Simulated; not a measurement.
# NiIn, PBE: a self-consistent calculation at fixed positions

Program: an electronic-structure code (development build), plane waves with its own PAW datasets. The system is an isolated atom, molecule or cluster in a periodic box.

## Input

Lengths are in Å, energies in eV and positions fractional. Keys for the starting density, mixing and convergence are left out.

```yaml
crystal:
  lattice:
    - [10.960344, 0.0, 0.0]
    - [0.0, 9.271277, 0.0]
    - [0.0, 0.0, 9.091701]
  atoms:
    - { symbol: Ni, position: [0.790862, 0.119754, 0.492573] }
    - { symbol: In, position: [0.648894, 0.289855, 0.8087] }
kpoints:
  mp_grid: { grid: [1, 1, 1], shift: [0.0, 0.0, 0.0] }
magnetization:
  spin_polarized: false
scf:
  occupations: { method: fermi_dirac }
  lower_state_search: "off"
hamiltonian:
  pseudopotentials: { kind: paw }
  xc: pbe
basis:
  ecutwfc: 420
```

## Result

- Free energy: -11431.7265 eV per cell, -5715.8632 eV per atom (its zero depends on the PAW datasets)
- Energy extrapolated to zero smearing: -11431.5588 eV per cell
- Valence electrons: 31
- k-points at the start of the run: 1
- Spin: not polarised

Electrons near each atom are the smooth valence density's integral over a sphere (radii in Å: Ni 1.38, In 1.40). The spheres may overlap, only waves up to 11 Å⁻¹ are summed, and the values aren't ionic charges.

| Atom | Electrons |
|---|---|
| Ni 1 | 16.88 |
| In 2 | 11.19 |

Long-wave Fourier components of the smooth valence density, as its integral over the cell times exp(-iG·r), in electrons:

| h k l | d, Å | Re | Im |
|---|---|---|---|
| 1 0 0 | 10.960 | -2.68 | 26.9 |
| 0 1 0 | 9.271 | 9.87 | -23.5 |
| 0 0 1 | 9.092 | -13.3 | 10.3 |
| 1 1 0 | 7.079 | 25.0 | 13.4 |
| 1 -1 0 | 7.079 | -15.3 | 6.27 |
| 1 0 1 | 6.998 | -14.5 | -19.7 |
| 1 0 -1 | 6.998 | 1.02 | -6.91 |
| 0 1 1 | 6.491 | -3.84 | 4.69 |
| 0 1 -1 | 6.491 | -22.9 | 10.8 |
| 1 1 1 | 5.585 | -13.7 | 1.29 |
| 1 1 -1 | 5.585 | -7.00 | -16.0 |
| 1 -1 1 | 5.585 | 13.8 | -23.4 |
| 1 -1 -1 | 5.585 | -2.63 | -11.6 |
| 2 0 0 | 5.480 | -17.5 | -2.11 |

This state isn't known to be the ground state.
